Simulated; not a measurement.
# Si2Cr6, r2SCAN: a self-consistent calculation at fixed positions

Program: an electronic-structure code (development build), plane waves with its own PAW datasets. The cell is strained, with displaced atoms. It was generated, and needn't be a real material.

## Input

Lengths are in Å, energies in eV and positions fractional. Keys for the starting density, mixing and convergence are left out.

```yaml
crystal:
  lattice:
    - [4.605567, 0.001418, 0.010582]
    - [0.001418, 4.588192, 0.012435]
    - [0.010582, 0.012435, 4.571724]
  atoms:
    - { symbol: Si, position: [0.016444, 0.999154, 0.00232] }
    - { symbol: Si, position: [0.514464, 0.49726, 0.493578] }
    - { symbol: Cr, position: [0.99334, 0.530849, 0.246629] }
    - { symbol: Cr, position: [0.00381, 0.491481, 0.781704] }
    - { symbol: Cr, position: [0.192139, 0.976358, 0.512798] }
    - { symbol: Cr, position: [0.718742, 0.027623, 0.495588] }
    - { symbol: Cr, position: [0.494944, 0.76327, 0.004307] }
    - { symbol: Cr, position: [0.476271, 0.275283, 0.007578] }
kpoints:
  mp_grid: { grid: [4, 4, 4], shift: [0.0, 0.5, 0.0] }
magnetization:
  spin_polarized: false
scf:
  occupations: { method: cold, width: 0.0195 }
  lower_state_search: "off"
hamiltonian:
  pseudopotentials: { kind: paw }
  xc: r2scan
basis:
  ecutwfc: 500
```

## Result

- Free energy: -21574.3273 eV per cell, -2696.7909 eV per atom (its zero depends on the PAW datasets)
- Energy extrapolated to zero smearing: -21574.3272 eV per cell
- Valence electrons: 92
- k-points at the start of the run: 32
- Spin: not polarised

Electrons near each atom are the smooth valence density's integral over a sphere (radii in Å: Si 1.40, Cr 1.40). The spheres may overlap, only waves up to 11 Å⁻¹ are summed, and the values aren't ionic charges.

| Atom | Electrons |
|---|---|
| Si 1 | 4.03 |
| Si 2 | 3.90 |
| Cr 3 | 14.03 |
| Cr 4 | 13.99 |
| Cr 5 | 13.94 |
| Cr 6 | 13.90 |
| Cr 7 | 13.91 |
| Cr 8 | 13.94 |

Long-wave Fourier components of the smooth valence density, as the integral over the cell of the density times exp(-iG·r), in electrons:

| h k l | d, Å | Re | Im |
|---|---|---|---|
| 1 0 0 | 4.606 | 2.01 | -1.40 |
| 0 1 0 | 4.588 | -0.94 | 1.41 |
| 0 0 1 | 4.572 | 2.59 | -0.62 |
| 1 0 1 | 3.252 | -14.8 | -1.69 |
| 1 1 0 | 3.251 | -12.8 | 2.28 |
| 1 -1 0 | 3.249 | -16.4 | -1.93 |
| 0 1 1 | 3.247 | -17.7 | 0.97 |
| 1 0 -1 | 3.237 | -18.0 | -3.55 |
| 0 1 -1 | 3.230 | -21.8 | -0.31 |
| 1 1 1 | 2.659 | -3.74 | -0.79 |
| 1 -1 -1 | 2.649 | 2.93 | 0.75 |
| 1 -1 1 | 2.648 | -0.94 | 0.86 |
| 1 1 -1 | 2.641 | -8.85 | -1.57 |
| 2 0 0 | 2.303 | 18.0 | -5.13 |

This state isn't known to be the ground state. Spin polarisation was switched off, and a magnetic state may lie much lower.
